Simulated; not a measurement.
# BiOs3, LDA +U: a self-consistent calculation at fixed positions

Program: an electronic-structure code (development build), plane waves with its own PAW datasets. The cell is a known structure type with other elements put in, at an estimated volume. It was generated, and needn't be a real material.

## Input

Lengths are in Å, energies in eV and positions fractional. Keys for the starting density, mixing and convergence are left out.

```yaml
crystal:
  lattice:
    - [0.0, 3.052502, 3.052502]
    - [3.052502, 0.0, 3.052502]
    - [3.052502, 3.052502, 0.0]
  atoms:
    - { symbol: Bi, position: [0.0, 0.0, 0.0] }
    - { symbol: Os, position: [0.5, 0.5, 0.5] }
    - { symbol: Os, position: [0.25, 0.25, 0.25] }
    - { symbol: Os, position: [0.75, 0.75, 0.75] }
kpoints:
  mp_grid: { grid: [5, 5, 5], shift: [0.0, 0.0, 0.0] }
magnetization:
  spin_polarized: true
  magnetic_field: -2.35
scf:
  occupations: { method: fermi_dirac }
hamiltonian:
  pseudopotentials: { kind: paw }
  xc: lda
  hubbard: { projectors: atomic, sites: [{ species: Os, l: d, u_eff: 1.32 }] }
basis:
  ecutwfc: 420
```

## Result

- Free energy: -45432.5120 eV per cell, -11358.1280 eV per atom (its zero depends on the PAW datasets)
- Energy extrapolated to zero smearing: -45432.4299 eV per cell
- Valence electrons: 63
- k-points at the start of the run: 10
- Spin: collinear, with every site's spin moment under 0.01 μB

Electrons near each atom are the smooth valence density's integral over a sphere (radii in Å: Bi 1.40, Os 1.40). The spheres may overlap, only waves up to 11 Å⁻¹ are summed, and the values aren't ionic charges.

| Atom | Electrons |
|---|---|
| Bi 1 | 13.57 |
| Os 2 | 15.39 |
| Os 3 | 15.37 |
| Os 4 | 15.37 |

Long-wave Fourier components of the smooth valence density, as its integral over the cell times exp(-iG·r), in electrons:

| h k l | d, Å | Re | Im |
|---|---|---|---|
| 0 1 0 | 3.525 | -1.39 | 0.00 |
| 1 0 0 | 3.525 | -1.39 | 0.00 |
| 0 0 1 | 3.525 | -1.39 | 0.00 |
| 1 1 1 | 3.525 | -1.39 | 0.00 |
| 0 1 1 | 3.053 | -1.23 | 0.00 |
| 1 0 1 | 3.053 | -1.23 | 0.00 |
| 1 1 0 | 3.053 | -1.23 | 0.00 |
| 1 -1 0 | 2.158 | 22.6 | 0.00 |
| 0 1 -1 | 2.158 | 22.6 | 0.00 |
| 1 0 -1 | 2.158 | 22.6 | 0.00 |
| 1 2 1 | 2.158 | 22.6 | 0.00 |
| 2 1 1 | 2.158 | 22.6 | 0.00 |
| 1 1 2 | 2.158 | 22.6 | 0.00 |
| 0 2 1 | 1.841 | -0.62 | 0.00 |

This state isn't known to be the ground state.
